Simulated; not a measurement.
# CeCl4, a composed functional: a self-consistent calculation at fixed positions

Program: an electronic-structure code (development build), plane waves with its own PAW datasets. The system is an isolated atom, molecule or cluster in a periodic box.

## Input

Lengths are in Å, energies in eV and positions fractional. Keys for the starting density, mixing and convergence are left out.

```yaml
crystal:
  lattice:
    - [15.142773, 0.0, 0.0]
    - [0.0, 15.035917, 0.0]
    - [0.0, 0.0, 14.54194]
  atoms:
    - { symbol: Ce, position: [0.48114135, 0.520760138, 0.570495507], spin: 1 }
    - { symbol: Cl, position: [0.477075192, 0.51872902, 0.367274833] }
    - { symbol: Cl, position: [0.352702167, 0.6447913, 0.626086445] }
    - { symbol: Cl, position: [0.647297833, 0.58210197, 0.622827864] }
    - { symbol: Cl, position: [0.44369589, 0.3552087, 0.632725167] }
kpoints:
  mp_grid: { grid: [1, 1, 1], shift: [0.0, 0.0, 0.0] }
magnetization:
  spin_polarized: true
scf:
  occupations: { method: gaussian, width: 0.0291 }
hamiltonian:
  pseudopotentials: { kind: paw }
  xc: { exchange: r2scan, correlation: pbesol }
basis:
  ecutwfc: 500
```

## Result

- Free energy: -10953.9472 eV per cell, -2190.7894 eV per atom (its zero depends on the PAW datasets)
- Energy extrapolated to zero smearing: -10953.9472 eV per cell
- Valence electrons: 40
- k-points at the start of the run: 1
- Spin: collinear
- Total spin moment of the cell: about 0.0 μB

Electrons near each atom are the smooth valence density's integral over a sphere (radii in Å: Ce 1.40, Cl 1.28). The spheres may overlap, only waves up to 11 Å⁻¹ are summed, and the values aren't ionic charges. The spin moments are the program's own, from other spheres that don't overlap.

| Atom | Electrons | Spin moment, μB |
|---|---|---|
| Ce 1 | 8.99 | 0.30 |
| Cl 2 | 6.10 | -0.14 |
| Cl 3 | 6.13 | -0.07 |
| Cl 4 | 6.14 | -0.06 |
| Cl 5 | 6.16 | -0.04 |

Long-wave Fourier components of the smooth valence density, as its integral over the cell times exp(-iG·r), in electrons:

| h k l | d, Å | Re | Im |
|---|---|---|---|
| 1 0 0 | 15.143 | -32.6 | -4.70 |
| 0 1 0 | 15.036 | -32.2 | 5.69 |
| 0 0 1 | 14.542 | -28.9 | 14.4 |
| 1 1 0 | 10.670 | 26.8 | -0.12 |
| 1 -1 0 | 10.670 | 26.7 | 4.58 |
| 1 0 1 | 10.489 | 25.4 | -6.56 |
| 1 0 -1 | 10.489 | 22.2 | 13.1 |
| 0 1 1 | 10.453 | 21.5 | -13.8 |
| 0 1 -1 | 10.453 | 25.8 | 5.18 |
| 1 1 1 | 8.602 | -19.9 | 6.46 |
| 1 1 -1 | 8.602 | -19.9 | -5.68 |
| 1 -1 1 | 8.602 | -19.7 | 2.87 |
| 1 -1 -1 | 8.602 | -19.9 | -10.1 |
| 2 0 0 | 7.571 | 16.7 | 8.22 |

This state isn't known to be the ground state.
